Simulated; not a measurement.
# SSiCBrH3, PBE: a self-consistent calculation at fixed positions

Program: an electronic-structure code (development build), plane waves with its own PAW datasets. The system is an isolated atom, molecule or cluster in a periodic box.

## Input

Lengths are in Å, energies in eV and positions fractional. Keys for the starting density, mixing and convergence are left out.

```yaml
crystal:
  lattice:
    - [12.472858, 0.0, 0.0]
    - [0.0, 16.157175, 0.0]
    - [0.0, 0.0, 14.36045]
  atoms:
    - { symbol: S, position: [0.477337739, 0.400773486, 0.474928251] }
    - { symbol: Si, position: [0.475162034, 0.524253527, 0.526886707] }
    - { symbol: C, position: [0.454834958, 0.604294892, 0.460688419] }
    - { symbol: Br, position: [0.560404978, 0.33935427, 0.592254354] }
    - { symbol: H, position: [0.503366043, 0.540068009, 0.618187017] }
    - { symbol: H, position: [0.455758895, 0.66064573, 0.468989597] }
    - { symbol: H, position: [0.439595022, 0.588279694, 0.381812983] }
kpoints:
  mp_grid: { grid: [1, 1, 1], shift: [0.0, 0.0, 0.0] }
magnetization:
  spin_polarized: false
scf:
  occupations: { method: gaussian, width: 0.0297 }
  lower_state_search: "off"
hamiltonian:
  pseudopotentials: { kind: paw }
  xc: pbe
basis:
  ecutwfc: 420
```

## Result

- Free energy: -4617.1768 eV per cell, -659.5967 eV per atom (its zero depends on the PAW datasets)
- Energy extrapolated to zero smearing: -4617.1768 eV per cell
- Valence electrons: 24
- k-points at the start of the run: 1
- Spin: not polarised

Electrons near each atom are the smooth valence density's integral over a sphere (radii in Å: S 1.32, Si 1.40, C 1.06, Br 1.40, H 0.66). The spheres may overlap, only waves up to 11 Å⁻¹ are summed, and the values aren't ionic charges.

| Atom | Electrons |
|---|---|
| S 1 | 5.36 |
| Si 2 | 4.40 |
| C 3 | 4.47 |
| Br 4 | 6.05 |
| H 5 | 0.77 |
| H 6 | 1.10 |
| H 7 | 0.76 |

Long-wave Fourier components of the smooth valence density, as its integral over the cell times exp(-iG·r), in electrons:

| h k l | d, Å | Re | Im |
|---|---|---|---|
| 0 1 0 | 16.157 | -17.5 | -4.53 |
| 0 0 1 | 14.361 | -21.3 | 2.23 |
| 1 0 0 | 12.473 | -22.0 | -0.63 |
| 0 1 1 | 10.734 | 19.0 | 2.65 |
| 0 1 -1 | 10.734 | 12.4 | 4.65 |
| 1 1 0 | 9.873 | 18.8 | 5.14 |
| 1 -1 0 | 9.873 | 13.4 | -2.81 |
| 1 0 1 | 9.417 | 17.7 | -1.06 |
| 1 0 -1 | 9.417 | 21.3 | 2.79 |
| 1 1 1 | 8.136 | -18.5 | -2.78 |
| 1 1 -1 | 8.136 | -14.8 | -6.09 |
| 1 -1 1 | 8.136 | -8.17 | 2.05 |
| 1 -1 -1 | 8.136 | -16.2 | 1.90 |
| 0 2 0 | 8.079 | 3.96 | 3.77 |

This state isn't known to be the ground state.
